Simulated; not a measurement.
# Cu10Gd2, a composed functional: a self-consistent calculation at fixed positions

Program: an electronic-structure code (development build), plane waves with its own PAW datasets. The cell is a slab in vacuum. It was generated, and needn't be a real material.

## Input

Lengths are in Å, energies in eV and positions fractional. Keys for the starting density, mixing and convergence are left out.

```yaml
crystal:
  lattice:
    - [4.035186, 0.0, 0.0]
    - [0.135219, -5.081566, 0.0]
    - [0.0, 0.0, 17.195633]
  atoms:
    - { symbol: Cu, position: [0.550334, 0.879529, 0.069842] }
    - { symbol: Cu, position: [0.594598, 0.47584, 0.325088] }
    - { symbol: Cu, position: [0.484604, 0.374199, 0.085372] }
    - { symbol: Cu, position: [0.511633, 0.987468, 0.323535] }
    - { symbol: Cu, position: [0.504427, 0.157151, 0.201983] }
    - { symbol: Cu, position: [0.510051, 0.819201, 0.455052] }
    - { symbol: Cu, position: [0.0267, 0.608524, 0.033368] }
    - { symbol: Cu, position: [0.003096, 0.234648, 0.306953] }
    - { symbol: Cu, position: [0.988982, 0.169071, 0.122533] }
    - { symbol: Cu, position: [0.071719, 0.786435, 0.384556] }
    - { symbol: Gd, position: [0.062727, 0.678813, 0.213046] }
    - { symbol: Gd, position: [0.01417, 0.299553, 0.457704] }
kpoints:
  mp_grid: { grid: [5, 4, 1], shift: [0.0, 0.0, 0.0] }
magnetization:
  spin_polarized: false
scf:
  occupations: { method: fermi_dirac }
  lower_state_search: "off"
hamiltonian:
  pseudopotentials: { kind: paw }
  xc: { exchange: { slater: 0.37, rpw86: 0.63 }, correlation: pbe }
basis:
  ecutwfc: 420
```

## Result

- Free energy: -84575.7842 eV per cell, -7047.9820 eV per atom (its zero depends on the PAW datasets)
- Energy extrapolated to zero smearing: -84574.8257 eV per cell
- Valence electrons: 226
- k-points at the start of the run: 11
- Spin: not polarised

Electrons near each atom are the smooth valence density's integral over a sphere (radii in Å: Cu 1.40, Gd 1.40). The spheres may overlap, only waves up to 11 Å⁻¹ are summed, and the values aren't ionic charges.

| Atom | Electrons |
|---|---|
| Cu 1 | 18.45 |
| Cu 2 | 18.89 |
| Cu 3 | 18.72 |
| Cu 4 | 18.91 |
| Cu 5 | 18.76 |
| Cu 6 | 18.56 |
| Cu 7 | 18.35 |
| Cu 8 | 19.08 |
| Cu 9 | 18.65 |
| Cu 10 | 18.86 |
| Gd 11 | 15.82 |
| Gd 12 | 15.84 |

Long-wave Fourier components of the smooth valence density, as its integral over the cell times exp(-iG·r), in electrons:

| h k l | d, Å | Re | Im |
|---|---|---|---|
| 0 0 1 | 17.196 | 2.13 | -143 |
| 0 0 2 | 8.598 | 4.15 | 4.21 |
| 0 0 3 | 5.732 | 20.5 | -59.4 |
| 0 1 0 | 5.082 | 7.25 | -5.50 |
| 0 1 1 | 4.873 | -26.5 | -19.4 |
| 0 1 -1 | 4.873 | 4.88 | 1.07 |
| 0 1 2 | 4.375 | -30.2 | 30.1 |
| 0 1 -2 | 4.375 | 9.51 | 26.2 |
| 0 0 4 | 4.299 | -13.6 | -34.5 |
| 1 0 0 | 4.034 | -5.82 | 0.12 |
| 1 0 1 | 3.927 | -1.37 | 7.99 |
| 1 0 -1 | 3.927 | -4.04 | -5.51 |
| 0 1 3 | 3.802 | 3.52 | 15.1 |
| 0 1 -3 | 3.802 | -30.9 | 17.4 |

This state isn't known to be the ground state.
